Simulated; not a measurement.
# Ni2F4, PBEsol: a self-consistent calculation at fixed positions

Program: an electronic-structure code (development build), plane waves with its own PAW datasets. The cell is a known structure type with other elements put in, then strained and with its atoms displaced. It was generated, and needn't be a real material.

## Input

Lengths are in Å, energies in eV and positions fractional. Keys for the starting density, mixing and convergence are left out.

```yaml
crystal:
  lattice:
    - [4.753681, 0.096055, -0.113272]
    - [0.096055, 4.697167, 0.071055]
    - [-0.07671, 0.04812, 3.045985]
  atoms:
    - { symbol: Ni, position: [0.997511, 0.984116, 0.012509] }
    - { symbol: Ni, position: [0.504114, 0.509538, 0.514818] }
    - { symbol: F, position: [0.3115, 0.304559, 0.982312] }
    - { symbol: F, position: [0.189846, 0.800525, 0.512623] }
    - { symbol: F, position: [0.699676, 0.683742, 0.992902] }
    - { symbol: F, position: [0.806416, 0.187492, 0.500014] }
kpoints:
  mp_grid: { grid: [4, 4, 6], shift: [0.0, 0.5, 0.5] }
magnetization:
  spin_polarized: false
scf:
  occupations: { method: fermi_dirac }
  lower_state_search: "off"
hamiltonian:
  pseudopotentials: { kind: paw }
  xc: pbesol
basis:
  ecutwfc: 420
```

## Result

- Free energy: -14808.9563 eV per cell, -2468.1594 eV per atom (its zero depends on the PAW datasets)
- Energy extrapolated to zero smearing: -14808.8573 eV per cell
- Valence electrons: 64
- k-points at the start of the run: 48
- Spin: not polarised

Electrons near each atom are the smooth valence density's integral over a sphere (radii in Å: Ni 1.38, F 0.96). The spheres may overlap, only waves up to 11 Å⁻¹ are summed, and the values aren't ionic charges.

| Atom | Electrons |
|---|---|
| Ni 1 | 17.75 |
| Ni 2 | 17.76 |
| F 3 | 6.66 |
| F 4 | 6.71 |
| F 5 | 6.69 |
| F 6 | 6.68 |

Long-wave Fourier components of the smooth valence density, as its integral over the cell times exp(-iG·r), in electrons:

| h k l | d, Å | Re | Im |
|---|---|---|---|
| 1 0 0 | 4.746 | 0.18 | 0.85 |
| 0 1 0 | 4.692 | -0.34 | 2.45 |
| 1 1 0 | 3.409 | 31.1 | 0.99 |
| 1 -1 0 | 3.269 | 30.6 | -1.28 |
| 0 0 1 | 3.042 | 0.02 | 1.49 |
| 1 0 -1 | 2.621 | 17.4 | 2.26 |
| 0 1 1 | 2.591 | 17.7 | -2.03 |
| 0 1 -1 | 2.516 | 17.5 | 2.53 |
| 1 0 1 | 2.505 | 18.3 | -2.28 |
| 2 0 0 | 2.373 | 9.83 | 0.09 |
| 0 2 0 | 2.346 | 9.72 | -0.08 |
| 1 -1 -1 | 2.293 | 15.6 | -2.81 |
| 1 1 -1 | 2.284 | -15.6 | 1.87 |
| 1 1 1 | 2.256 | -15.5 | 1.85 |

This state isn't known to be the ground state.
